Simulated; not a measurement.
# Pt2Si3, PBE: a self-consistent calculation at fixed positions

Program: an electronic-structure code (development build), plane waves with its own PAW datasets. The cell is a known structure type with other elements put in, then strained and with its atoms displaced. It was generated, and needn't be a real material.

## Input

Lengths are in Å, energies in eV and positions fractional. Keys for the starting density, mixing and convergence are left out.

```yaml
crystal:
  lattice:
    - [4.232818, 0.003655, -0.005656]
    - [-2.113244, 3.650945, -0.001278]
    - [-0.006929, -0.005808, 5.159543]
  atoms:
    - { symbol: Pt, position: [0.317738, 0.659416, 0.165526] }
    - { symbol: Pt, position: [0.674587, 0.348956, 0.850038] }
    - { symbol: Si, position: [0.027776, 0.996701, 0.993946] }
    - { symbol: Si, position: [0.343762, 0.675203, 0.638844] }
    - { symbol: Si, position: [0.643929, 0.331163, 0.358853] }
kpoints:
  mp_grid: { grid: [5, 5, 4], shift: [0.0, 0.5, 0.5] }
magnetization:
  spin_polarized: false
scf:
  occupations: { method: fermi_dirac, width: 0.0208 }
  lower_state_search: "off"
hamiltonian:
  pseudopotentials: { kind: paw }
  xc: pbe
basis:
  ecutwfc: 420
```

## Result

- Free energy: -26954.1406 eV per cell, -5390.8281 eV per atom (its zero depends on the PAW datasets)
- Energy extrapolated to zero smearing: -26954.1395 eV per cell
- Valence electrons: 48
- k-points at the start of the run: 50
- Spin: not polarised

Electrons near each atom are the smooth valence density's integral over a sphere (radii in Å: Pt 1.40, Si 1.40). The spheres may overlap, only waves up to 11 Å⁻¹ are summed, and the values aren't ionic charges.

| Atom | Electrons |
|---|---|
| Pt 1 | 17.27 |
| Pt 2 | 17.26 |
| Si 3 | 3.57 |
| Si 4 | 3.36 |
| Si 5 | 3.37 |

Long-wave Fourier components of the smooth valence density, as the integral over the cell of the density times exp(-iG·r), in electrons:

| h k l | d, Å | Re | Im |
|---|---|---|---|
| 0 0 1 | 5.160 | 15.7 | -0.73 |
| 1 0 0 | 3.665 | -11.3 | -0.64 |
| 1 -1 0 | 3.660 | -12.5 | -1.06 |
| 0 1 0 | 3.653 | -14.1 | 0.44 |
| 1 0 -1 | 2.993 | 11.7 | 0.58 |
| 1 -1 -1 | 2.987 | -18.5 | -2.32 |
| 0 1 -1 | 2.984 | -18.6 | -0.56 |
| 1 -1 1 | 2.983 | 9.91 | -0.21 |
| 1 0 1 | 2.983 | -18.4 | 0.47 |
| 0 1 1 | 2.978 | 8.58 | -0.56 |
| 0 0 2 | 2.580 | -7.06 | 0.79 |
| 2 -1 0 | 2.116 | 14.2 | 1.05 |
| 1 0 -2 | 2.113 | 14.1 | 1.69 |
| 1 1 0 | 2.112 | 14.1 | -0.03 |

This state isn't known to be the ground state.
